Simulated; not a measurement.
# RbHgSe3, r2SCANh: a self-consistent calculation at fixed positions

Program: an electronic-structure code (development build), plane waves with its own PAW datasets. The cell is a known structure type with other elements put in, at an estimated volume. It was generated, and needn't be a real material.

## Input

Lengths are in Å, energies in eV and positions fractional. Keys for the starting density, mixing and convergence are left out.

```yaml
crystal:
  lattice:
    - [4.990826, 0.0, 0.0]
    - [0.0, 4.990826, 0.0]
    - [0.0, 0.0, 4.990826]
  atoms:
    - { symbol: Rb, position: [0.0, 0.0, 0.0] }
    - { symbol: Hg, position: [0.5, 0.5, 0.5] }
    - { symbol: Se, position: [0.0, 0.5, 0.5] }
    - { symbol: Se, position: [0.5, 0.0, 0.5] }
    - { symbol: Se, position: [0.5, 0.5, 0.0] }
kpoints:
  mp_grid: { grid: [2, 2, 2], shift: [0, 0, 0] }
magnetization:
  spin_polarized: false
scf:
  occupations: { method: gaussian, width: 0.1531 }
hamiltonian:
  pseudopotentials: { kind: paw }
  xc: r2scanh
basis:
  ecutwfc: 500
```

## Result

The hybrid ran on the mesh above. Its free energy and density were then corrected to a 4×4×4 mesh, by adding the change that an r2SCAN run showed between the two meshes.

- Free energy: -33537.5017 eV per cell, -6707.5003 eV per atom (its zero depends on the PAW datasets)
- Valence electrons: 77
- k-points at the start of the run: 4
- Spin: not polarised

Electrons near each atom are the smooth valence density's integral over a sphere (radii in Å: Rb 1.40, Hg 1.40, Se 1.40). The spheres may overlap, only waves up to 11 Å⁻¹ are summed, and the values aren't ionic charges.

| Atom | Electrons |
|---|---|
| Rb 1 | 7.51 |
| Hg 2 | 18.99 |
| Se 3 | 15.06 |
| Se 4 | 15.06 |
| Se 5 | 15.06 |

Long-wave Fourier components of the smooth valence density, as its integral over the cell times exp(-iG·r), in electrons:

| h k l | d, Å | Re | Im |
|---|---|---|---|
| 0 0 1 | 4.991 | -23.6 | 0.00 |
| 0 1 0 | 4.991 | -23.6 | 0.00 |
| 1 0 0 | 4.991 | -23.6 | 0.00 |
| 0 1 1 | 3.529 | 6.94 | 0.00 |
| 0 1 -1 | 3.529 | 6.94 | 0.00 |
| 1 0 1 | 3.529 | 6.94 | 0.00 |
| 1 0 -1 | 3.529 | 6.94 | 0.00 |
| 1 1 0 | 3.529 | 6.94 | 0.00 |
| 1 -1 0 | 3.529 | 6.94 | 0.00 |
| 1 1 1 | 2.881 | 23.6 | 0.00 |
| 1 1 -1 | 2.881 | 23.6 | 0.00 |
| 1 -1 1 | 2.881 | 23.6 | 0.00 |
| 1 -1 -1 | 2.881 | 23.6 | 0.00 |
| 0 0 2 | 2.495 | 42.1 | 0.00 |

This state isn't known to be the ground state.
